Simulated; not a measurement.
# Ca2Ir2Ga2H2, r2SCAN0: a self-consistent calculation at fixed positions

Program: an electronic-structure code (development build), plane waves with its own PAW datasets. The cell is a known structure type with other elements put in, at an estimated volume. It was generated, and needn't be a real material.

## Input

Lengths are in Å, energies in eV and positions fractional. Keys for the starting density, mixing and convergence are left out.

```yaml
crystal:
  lattice:
    - [4.122941, 0.0, 0.0]
    - [0.0, 4.122941, 0.0]
    - [0.0, 0.0, 7.999155]
  atoms:
    - { symbol: Ca, position: [0.25, 0.25, 0.15473] }
    - { symbol: Ca, position: [0.75, 0.75, 0.84527] }
    - { symbol: Ir, position: [0.75, 0.25, 0.5] }
    - { symbol: Ir, position: [0.25, 0.75, 0.5] }
    - { symbol: Ga, position: [0.25, 0.25, 0.65441] }
    - { symbol: Ga, position: [0.75, 0.75, 0.34559] }
    - { symbol: H, position: [0.75, 0.25, 0.0] }
    - { symbol: H, position: [0.25, 0.75, 0.0] }
kpoints:
  mp_grid: { grid: [3, 3, 1], shift: [0, 0, 0] }
magnetization:
  spin_polarized: false
scf:
  occupations: { method: fermi_dirac }
hamiltonian:
  pseudopotentials: { kind: paw }
  xc: r2scan0
basis:
  ecutwfc: 500
```

## Result

The hybrid ran on the mesh above. Its free energy and density were then corrected to a 5×5×3 mesh, by adding the change that an r2SCAN run showed between the two meshes.

- Free energy: -35147.3662 eV per cell, -4393.4208 eV per atom (its zero depends on the PAW datasets)
- Valence electrons: 82
- k-points at the start of the run: 3
- Spin: not polarised

Electrons near each atom are the smooth valence density's integral over a sphere (radii in Å: Ca 1.40, Ir 1.40, Ga 1.40, H 0.66). The spheres may overlap, only waves up to 11 Å⁻¹ are summed, and the values aren't ionic charges.

| Atom | Electrons |
|---|---|
| Ca 1 | 8.35 |
| Ca 2 | 8.35 |
| Ir 3 | 16.18 |
| Ir 4 | 16.18 |
| Ga 5 | 12.64 |
| Ga 6 | 12.64 |
| H 7 | 0.65 |
| H 8 | 0.65 |

Long-wave Fourier components of the smooth valence density, as its integral over the cell times exp(-iG·r), in electrons:

| h k l | d, Å | Re | Im |
|---|---|---|---|
| 0 0 1 | 7.999 | -33.3 | 0.00 |
| 0 0 2 | 4.000 | 14.3 | 0.00 |
| 0 1 1 | 3.665 | 5.82 | 0.00 |
| 0 1 -1 | 3.665 | -5.82 | 0.00 |
| 1 0 1 | 3.665 | 5.82 | 0.00 |
| 1 0 -1 | 3.665 | -5.82 | 0.00 |
| 1 1 0 | 2.915 | -7.75 | 0.00 |
| 1 -1 0 | 2.915 | 7.75 | 0.00 |
| 0 1 2 | 2.871 | -26.6 | 0.00 |
| 0 1 -2 | 2.871 | 26.6 | 0.00 |
| 1 0 2 | 2.871 | -26.6 | 0.00 |
| 1 0 -2 | 2.871 | 26.6 | 0.00 |
| 1 1 1 | 2.739 | -12.6 | 0.00 |
| 1 1 -1 | 2.739 | -12.6 | 0.00 |

This state isn't known to be the ground state.
